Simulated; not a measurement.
# Si2YbPd2, PBE: a self-consistent calculation at fixed positions

Program: an electronic-structure code (development build), plane waves with its own PAW datasets. The cell is a known structure type with other elements put in, at an estimated volume. It was generated, and needn't be a real material.

## Input

Lengths are in Å, energies in eV and positions fractional. Keys for the starting density, mixing and convergence are left out.

```yaml
crystal:
  lattice:
    - [0.0, 4.02181, 0.0]
    - [4.02181, 0.0, 0.0]
    - [2.010905, 2.010905, -4.866766]
  atoms:
    - { symbol: Si, position: [0.384, 0.384, 0.232] }
    - { symbol: Si, position: [0.616, 0.616, 0.768] }
    - { symbol: Yb, position: [0.0, 0.0, 0.0] }
    - { symbol: Pd, position: [0.75, 0.25, 0.5] }
    - { symbol: Pd, position: [0.25, 0.75, 0.5] }
kpoints:
  mp_grid: { grid: [5, 5, 4], shift: [0.0, 0.0, 0.0] }
magnetization:
  spin_polarized: false
scf:
  occupations: { method: gaussian, width: 0.2164 }
  lower_state_search: "off"
hamiltonian:
  pseudopotentials: { kind: paw }
  xc: pbe
basis:
  ecutwfc: 420
```

## Result

- Free energy: -29016.2584 eV per cell, -5803.2517 eV per atom (its zero depends on the PAW datasets)
- Energy extrapolated to zero smearing: -29016.2043 eV per cell
- Valence electrons: 68
- k-points at the start of the run: 33
- Spin: not polarised

Electrons near each atom are the smooth valence density's integral over a sphere (radii in Å: Si 1.40, Yb 1.40, Pd 1.40). The spheres may overlap, only waves up to 11 Å⁻¹ are summed, and the values aren't ionic charges.

| Atom | Electrons |
|---|---|
| Si 1 | 3.96 |
| Si 2 | 3.96 |
| Yb 3 | 22.10 |
| Pd 4 | 17.72 |
| Pd 5 | 17.72 |

Long-wave Fourier components of the smooth valence density, as its integral over the cell times exp(-iG·r), in electrons:

| h k l | d, Å | Re | Im |
|---|---|---|---|
| 0 0 1 | 4.867 | -9.26 | 0.00 |
| 0 1 0 | 3.717 | 15.7 | 0.00 |
| 0 1 1 | 3.717 | 15.7 | 0.00 |
| 1 0 0 | 3.717 | 15.7 | 0.00 |
| 1 0 1 | 3.717 | 15.7 | 0.00 |
| 1 1 1 | 2.844 | -4.57 | 0.00 |
| 1 -1 0 | 2.844 | -4.57 | 0.00 |
| 0 1 2 | 2.525 | 15.2 | 0.00 |
| 0 1 -1 | 2.525 | 15.2 | 0.00 |
| 1 0 2 | 2.525 | 15.2 | 0.00 |
| 1 0 -1 | 2.525 | 15.2 | 0.00 |
| 1 1 0 | 2.455 | 33.7 | 0.00 |
| 1 1 2 | 2.455 | 33.7 | 0.00 |
| 1 -1 1 | 2.455 | 33.7 | 0.00 |

This state isn't known to be the ground state.
